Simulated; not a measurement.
# O6NdNbBa2, PBE +U: a self-consistent calculation at fixed positions

Program: an electronic-structure code (development build), plane waves with its own PAW datasets. The cell is strained, with displaced atoms. It was generated, and needn't be a real material.

## Input

Lengths are in Å, energies in eV and positions fractional. Keys for the starting density, mixing and convergence are left out.

```yaml
crystal:
  lattice:
    - [3.010955, 3.034475, 4.275168]
    - [3.020627, -3.038351, 4.27105]
    - [3.057331, 3.028625, -4.289845]
  atoms:
    - { symbol: O, position: [0.273953, 0.943678, 0.183865] }
    - { symbol: O, position: [0.221216, 0.530149, 0.819503] }
    - { symbol: O, position: [0.711287, 0.042578, 0.787329] }
    - { symbol: O, position: [0.803124, 0.462346, 0.166431] }
    - { symbol: Nd, position: [0.033608, 0.480988, 0.514817] }
    - { symbol: O, position: [0.265569, 0.567685, 0.265364] }
    - { symbol: O, position: [0.731989, 0.454398, 0.74567] }
    - { symbol: Nb, position: [0.519506, 0.470392, 0.99592] }
    - { symbol: Ba, position: [0.733012, 0.989812, 0.25705] }
    - { symbol: Ba, position: [0.241911, 0.009905, 0.731523] }
kpoints:
  mp_grid: { grid: [4, 4, 4], shift: [0.5, 0.5, 0.0] }
magnetization:
  spin_polarized: true
scf:
  occupations: { method: fermi_dirac, width: 0.0213 }
hamiltonian:
  pseudopotentials: { kind: paw }
  xc: pbe
  hubbard:
    projectors: all-electron-ortho-atomic
    sites:
      - { species: Nb, l: d, u_eff: 2.88 }
      - { species: Nd, l: f, u_eff: 4.36 }
      - { species: O, l: p, u_eff: 0.0 }
    v: [{ species: [Nb, O], l: [d, p], v: 0.65, r_cut: 2.214 }]
basis:
  ecutwfc: 420
```

## Result

- Free energy: -27198.2256 eV per cell, -2719.8226 eV per atom (its zero depends on the PAW datasets)
- Energy extrapolated to zero smearing: -27198.2256 eV per cell
- Valence electrons: 83
- k-points at the start of the run: 32
- Spin: collinear
- Total spin moment of the cell: about 3.0 μB

Electrons near each atom are the smooth valence density's integral over a sphere (radii in Å: O 0.95, Nd 1.40, Nb 1.40, Ba 1.40). The spheres may overlap, only waves up to 11 Å⁻¹ are summed, and the values aren't ionic charges. The spin moments are the program's own, from other spheres that don't overlap.

| Atom | Electrons | Spin moment, μB |
|---|---|---|
| O 1 | 5.68 | -0.01 |
| O 2 | 5.73 | -0.01 |
| O 3 | 5.78 | -0.01 |
| O 4 | 5.69 | -0.01 |
| Nd 5 | 11.65 | 2.82 |
| O 6 | 5.76 | -0.01 |
| O 7 | 5.73 | -0.01 |
| Nb 8 | 12.42 | 0.00 |
| Ba 9 | 7.36 | 0.00 |
| Ba 10 | 7.38 | 0.00 |

Long-wave Fourier components of the smooth valence density, as its integral over the cell times exp(-iG·r), in electrons:

| h k l | d, Å | Re | Im |
|---|---|---|---|
| 0 0 1 | 4.977 | 6.60 | 1.68 |
| 1 0 0 | 4.957 | -0.55 | -1.34 |
| 0 1 -1 | 4.951 | -7.49 | 0.88 |
| 1 1 0 | 4.937 | 4.12 | 1.14 |
| 0 1 0 | 4.303 | -17.0 | -1.87 |
| 1 0 1 | 4.289 | -17.2 | 3.41 |
| 1 1 -1 | 4.282 | 16.9 | -0.80 |
| 1 0 -1 | 3.046 | -9.90 | 2.35 |
| 1 1 1 | 3.039 | 11.5 | -2.02 |
| 0 1 -2 | 3.038 | -12.7 | -1.68 |
| 1 -1 1 | 3.036 | 10.3 | -3.82 |
| 1 2 -1 | 3.025 | -12.8 | -2.23 |
| 2 1 0 | 3.023 | -12.5 | -1.46 |
| 0 1 1 | 2.599 | 2.75 | -1.16 |

This state isn't known to be the ground state. An open f shell has many self-consistent states, and a run often ends in a higher one.
